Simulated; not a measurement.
# CeSi2Cr2C, PBE: a self-consistent calculation at fixed positions

Program: an electronic-structure code (development build), plane waves with its own PAW datasets. The cell matches entry 1522008 of the Crystallography Open Database, at 1.043 times its volume per atom.

## Input

Lengths are in Å, energies in eV and positions fractional. Keys for the starting density, mixing and convergence are left out.

```yaml
crystal:
  lattice:
    - [4.070914, 0.0, 0.0]
    - [0.0, 4.070914, 0.0]
    - [0.0, 0.0, 5.361963]
  atoms:
    - { symbol: Ce, position: [0.0, 0.0, 0.0] }
    - { symbol: Si, position: [0.5, 0.5, 0.224] }
    - { symbol: Si, position: [0.5, 0.5, 0.776] }
    - { symbol: Cr, position: [0.0, 0.5, 0.5] }
    - { symbol: Cr, position: [0.5, 0.0, 0.5] }
    - { symbol: C, position: [0.0, 0.0, 0.5] }
kpoints:
  mp_grid: { grid: [5, 5, 4], shift: [0.5, 0.5, 0.0] }
magnetization:
  spin_polarized: false
scf:
  occupations: { method: fermi_dirac }
  lower_state_search: "off"
hamiltonian:
  pseudopotentials: { kind: paw }
  xc: pbe
basis:
  ecutwfc: 420
```

## Result

- Free energy: -14856.5141 eV per cell, -2476.0857 eV per atom (its zero depends on the PAW datasets)
- Energy extrapolated to zero smearing: -14856.3956 eV per cell
- Valence electrons: 52
- k-points at the start of the run: 18
- Spin: not polarised

Electrons near each atom are the smooth valence density's integral over a sphere (radii in Å: Ce 1.40, Si 1.40, Cr 1.40, C 1.06). The spheres may overlap, only waves up to 11 Å⁻¹ are summed, and the values aren't ionic charges.

| Atom | Electrons |
|---|---|
| Ce 1 | 9.37 |
| Si 2 | 3.60 |
| Si 3 | 3.60 |
| Cr 4 | 13.87 |
| Cr 5 | 13.87 |
| C 6 | 3.84 |

Long-wave Fourier components of the smooth valence density, as its integral over the cell times exp(-iG·r), in electrons:

| h k l | d, Å | Re | Im |
|---|---|---|---|
| 0 0 1 | 5.362 | -18.2 | 0.00 |
| 0 1 0 | 4.071 | 5.83 | 0.00 |
| 1 0 0 | 4.071 | 5.83 | 0.00 |
| 0 1 1 | 3.242 | 2.21 | 0.00 |
| 0 1 -1 | 3.242 | 2.21 | 0.00 |
| 1 0 1 | 3.242 | 2.21 | 0.00 |
| 1 0 -1 | 3.242 | 2.21 | 0.00 |
| 1 1 0 | 2.879 | -9.93 | 0.00 |
| 1 -1 0 | 2.879 | -9.93 | 0.00 |
| 0 0 2 | 2.681 | 21.5 | 0.00 |
| 1 1 1 | 2.536 | 18.0 | 0.00 |
| 1 1 -1 | 2.536 | 18.0 | 0.00 |
| 1 -1 1 | 2.536 | 18.0 | 0.00 |
| 1 -1 -1 | 2.536 | 18.0 | 0.00 |

This state isn't known to be the ground state.
